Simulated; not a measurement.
# OCH4, a composed functional: a self-consistent calculation at fixed positions

Program: an electronic-structure code (development build), plane waves with its own PAW datasets. The system is an isolated atom, molecule or cluster in a periodic box.

## Input

Lengths are in Å, energies in eV and positions fractional. Keys for the starting density, mixing and convergence are left out.

```yaml
crystal:
  lattice:
    - [10.508696, 0.0, 0.0]
    - [0.0, 10.344988, 0.0]
    - [0.0, 0.0, 10.49054]
  atoms:
    - { symbol: O, position: [0.436231324, 0.412091727, 0.498429545] }
    - { symbol: C, position: [0.53349793, 0.49293483, 0.513647872] }
    - { symbol: H, position: [0.405672015, 0.445777747, 0.406374099] }
    - { symbol: H, position: [0.487166, 0.587908273, 0.555638137] }
    - { symbol: H, position: [0.594327985, 0.469747891, 0.593625901] }
    - { symbol: H, position: [0.578176926, 0.541278766, 0.430495777] }
kpoints:
  mp_grid: { grid: [1, 1, 1], shift: [0, 0, 0] }
magnetization:
  spin_polarized: false
scf:
  occupations: { method: fixed }
hamiltonian:
  pseudopotentials: { kind: paw }
  xc: { exchange: pbe, correlation: pbe, exx: { coeff: 0.092 } }
basis:
  ecutwfc: 420
```

## Result

- Free energy: -880.9887 eV per cell, -146.8315 eV per atom (its zero depends on the PAW datasets)
- Valence electrons: 14
- k-points at the start of the run: 1
- Spin: not polarised

Electrons near each atom are the smooth valence density's integral over a sphere (radii in Å: O 0.95, C 1.06, H 0.66). The spheres may overlap, only waves up to 11 Å⁻¹ are summed, and the values aren't ionic charges.

| Atom | Electrons |
|---|---|
| O 1 | 5.97 |
| C 2 | 4.94 |
| H 3 | 0.83 |
| H 4 | 0.81 |
| H 5 | 0.89 |
| H 6 | 0.86 |

Long-wave Fourier components of the smooth valence density, as its integral over the cell times exp(-iG·r), in electrons:

| h k l | d, Å | Re | Im |
|---|---|---|---|
| 1 0 0 | 10.509 | -12.5 | -1.13 |
| 0 0 1 | 10.491 | -13.1 | 0.33 |
| 0 1 0 | 10.345 | -12.3 | -3.08 |
| 1 0 1 | 7.424 | 11.4 | 0.84 |
| 1 0 -1 | 7.424 | 12.1 | 1.50 |
| 1 1 0 | 7.372 | 9.68 | 3.42 |
| 1 -1 0 | 7.372 | 12.3 | -1.94 |
| 0 1 1 | 7.366 | 11.3 | 2.66 |
| 0 1 -1 | 7.366 | 11.6 | 3.28 |
| 1 1 1 | 6.032 | -8.56 | -2.90 |
| 1 1 -1 | 6.032 | -9.49 | -3.86 |
| 1 -1 1 | 6.032 | -11.4 | 1.94 |
| 1 -1 -1 | 6.032 | -11.7 | 1.68 |
| 2 0 0 | 5.254 | 8.78 | 1.94 |

This state isn't known to be the ground state.
